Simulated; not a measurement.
# Gd2Zn6Ge3, r2SCAN: a self-consistent calculation at fixed positions

Program: an electronic-structure code (development build), plane waves with its own PAW datasets. The cell is strained, with displaced atoms. It was generated, and needn't be a real material.

## Input

Lengths are in Å, energies in eV and positions fractional. Keys for the starting density, mixing and convergence are left out.

```yaml
crystal:
  lattice:
    - [3.757127, 6.789857, 0.082892]
    - [-3.920482, 6.88417, 0.005463]
    - [0.041086, 0.027068, 4.090615]
  atoms:
    - { symbol: Gd, position: [0.380922, 0.319251, 0.933207] }
    - { symbol: Gd, position: [0.634182, 0.706215, 0.97515] }
    - { symbol: Zn, position: [0.710349, 0.259787, 0.505561] }
    - { symbol: Zn, position: [0.297393, 0.028852, 0.452418] }
    - { symbol: Zn, position: [0.997918, 0.685469, 0.542151] }
    - { symbol: Ge, position: [0.366614, 0.643927, 0.458276] }
    - { symbol: Ge, position: [0.592353, 0.019636, 0.469667] }
    - { symbol: Ge, position: [0.011701, 0.379302, 0.448933] }
    - { symbol: Zn, position: [0.193472, 0.816902, 0.985794] }
    - { symbol: Zn, position: [0.812798, 0.965914, 0.050113] }
    - { symbol: Zn, position: [0.006732, 0.212815, 0.010349] }
kpoints:
  mp_grid: { grid: [3, 3, 5], shift: [0.5, 0.0, 0.5] }
magnetization:
  spin_polarized: false
scf:
  occupations: { method: fermi_dirac }
  lower_state_search: standard
hamiltonian:
  pseudopotentials: { kind: paw }
  xc: r2scan
basis:
  ecutwfc: 500
```

## Result

- Free energy: -51542.3031 eV per cell, -4685.6639 eV per atom (its zero depends on the PAW datasets)
- Energy extrapolated to zero smearing: -51542.1658 eV per cell
- Valence electrons: 150
- k-points at the start of the run: 23
- Spin: not polarised

Electrons near each atom are the smooth valence density's integral over a sphere (radii in Å: Gd 1.40, Zn 1.40, Ge 1.40). The spheres may overlap, only waves up to 11 Å⁻¹ are summed, and the values aren't ionic charges.

| Atom | Electrons |
|---|---|
| Gd 1 | 15.85 |
| Gd 2 | 15.84 |
| Zn 3 | 11.14 |
| Zn 4 | 11.41 |
| Zn 5 | 11.20 |
| Ge 6 | 13.07 |
| Ge 7 | 13.36 |
| Ge 8 | 13.20 |
| Zn 9 | 11.41 |
| Zn 10 | 11.43 |
| Zn 11 | 11.39 |

Long-wave Fourier components of the smooth valence density, as its integral over the cell times exp(-iG·r), in electrons:

| h k l | d, Å | Re | Im |
|---|---|---|---|
| 1 1 0 | 6.835 | -3.92 | 2.71 |
| 0 1 0 | 6.763 | 8.23 | -0.61 |
| 1 0 0 | 6.623 | -4.36 | -2.74 |
| 0 0 1 | 4.090 | -7.61 | -4.00 |
| 1 2 0 | 3.961 | -3.30 | 13.2 |
| 2 1 0 | 3.877 | -9.02 | -18.3 |
| 1 -1 0 | 3.837 | -8.80 | 13.7 |
| 1 1 1 | 3.530 | 0.47 | -2.62 |
| 1 0 1 | 3.518 | 2.62 | -0.39 |
| 0 1 -1 | 3.517 | 6.24 | 12.1 |
| 1 1 -1 | 3.489 | 13.4 | -1.97 |
| 0 1 1 | 3.482 | 4.57 | -1.07 |
| 1 0 -1 | 3.443 | 0.39 | 5.34 |
| 2 2 0 | 3.417 | -10.9 | 4.87 |

This state isn't known to be the ground state.
